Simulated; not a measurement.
# Si4Cu3Tb3, r2SCAN: a self-consistent calculation at fixed positions

Program: an electronic-structure code (development build), plane waves with its own PAW datasets. The cell is a crystal's, with a point defect. It was generated, and needn't be a real material.

## Input

Lengths are in Å, energies in eV and positions fractional. Keys for the starting density, mixing and convergence are left out.

```yaml
crystal:
  lattice:
    - [-0.01155, -0.003456, 4.117931]
    - [0.003921, -6.480308, 0.005472]
    - [6.834351, 3.237771, -2.080872]
  atoms:
    - { symbol: Si, position: [0.209641, 0.715668, 0.429374] }
    - { symbol: Si, position: [0.763923, 0.273752, 0.548577] }
    - { symbol: Cu, position: [0.345195, 0.164653, 0.664399] }
    - { symbol: Cu, position: [0.617091, 0.842628, 0.311095] }
    - { symbol: Cu, position: [0.720421, 0.509337, 0.374719] }
    - { symbol: Si, position: [0.46964, 0.843407, 0.976351] }
    - { symbol: Si, position: [0.490567, 0.154998, 0.012187] }
    - { symbol: Tb, position: [0.15673, 0.084357, 0.23768] }
    - { symbol: Tb, position: [0.939182, 0.906367, 0.766751] }
    - { symbol: Tb, position: [0.961241, 0.519909, 0.980765] }
kpoints:
  mp_grid: { grid: [5, 3, 3], shift: [0.5, 0.5, 0.0] }
magnetization:
  spin_polarized: false
scf:
  occupations: { method: fermi_dirac }
  lower_state_search: standard
hamiltonian:
  pseudopotentials: { kind: paw }
  xc: r2scan
basis:
  ecutwfc: 500
```

## Result

- Free energy: -52305.4646 eV per cell, -5230.5465 eV per atom (its zero depends on the PAW datasets)
- Energy extrapolated to zero smearing: -52305.3193 eV per cell
- Valence electrons: 130
- k-points at the start of the run: 23
- Spin: not polarised

Electrons near each atom are the smooth valence density's integral over a sphere (radii in Å: Si 1.40, Cu 1.40, Tb 1.40). The spheres may overlap, only waves up to 11 Å⁻¹ are summed, and the values aren't ionic charges.

| Atom | Electrons |
|---|---|
| Si 1 | 3.41 |
| Si 2 | 3.37 |
| Cu 3 | 18.64 |
| Cu 4 | 18.83 |
| Cu 5 | 18.80 |
| Si 6 | 4.14 |
| Si 7 | 4.00 |
| Tb 8 | 17.05 |
| Tb 9 | 17.05 |
| Tb 10 | 16.79 |

Long-wave Fourier components of the smooth valence density, as its integral over the cell times exp(-iG·r), in electrons:

| h k l | d, Å | Re | Im |
|---|---|---|---|
| 0 0 1 | 6.830 | -8.29 | -12.1 |
| 0 1 0 | 5.858 | 14.9 | 3.42 |
| 0 1 -1 | 5.852 | -16.4 | -4.90 |
| 1 0 -1 | 3.949 | 7.60 | -18.0 |
| 1 0 0 | 3.937 | 6.54 | 9.73 |
| 0 1 1 | 3.728 | 6.74 | 11.6 |
| 0 1 -2 | 3.724 | -15.5 | 17.1 |
| 1 1 -1 | 3.478 | 33.7 | 5.75 |
| 1 -1 0 | 3.473 | 19.6 | -27.1 |
| 0 0 2 | 3.415 | -25.9 | 16.7 |
| 0 2 -1 | 3.240 | 8.64 | 11.4 |
| 1 1 -2 | 3.105 | -15.5 | -0.49 |
| 1 -1 -1 | 3.103 | -27.2 | 6.04 |
| 1 1 0 | 3.094 | -30.6 | -20.9 |

This state isn't known to be the ground state.
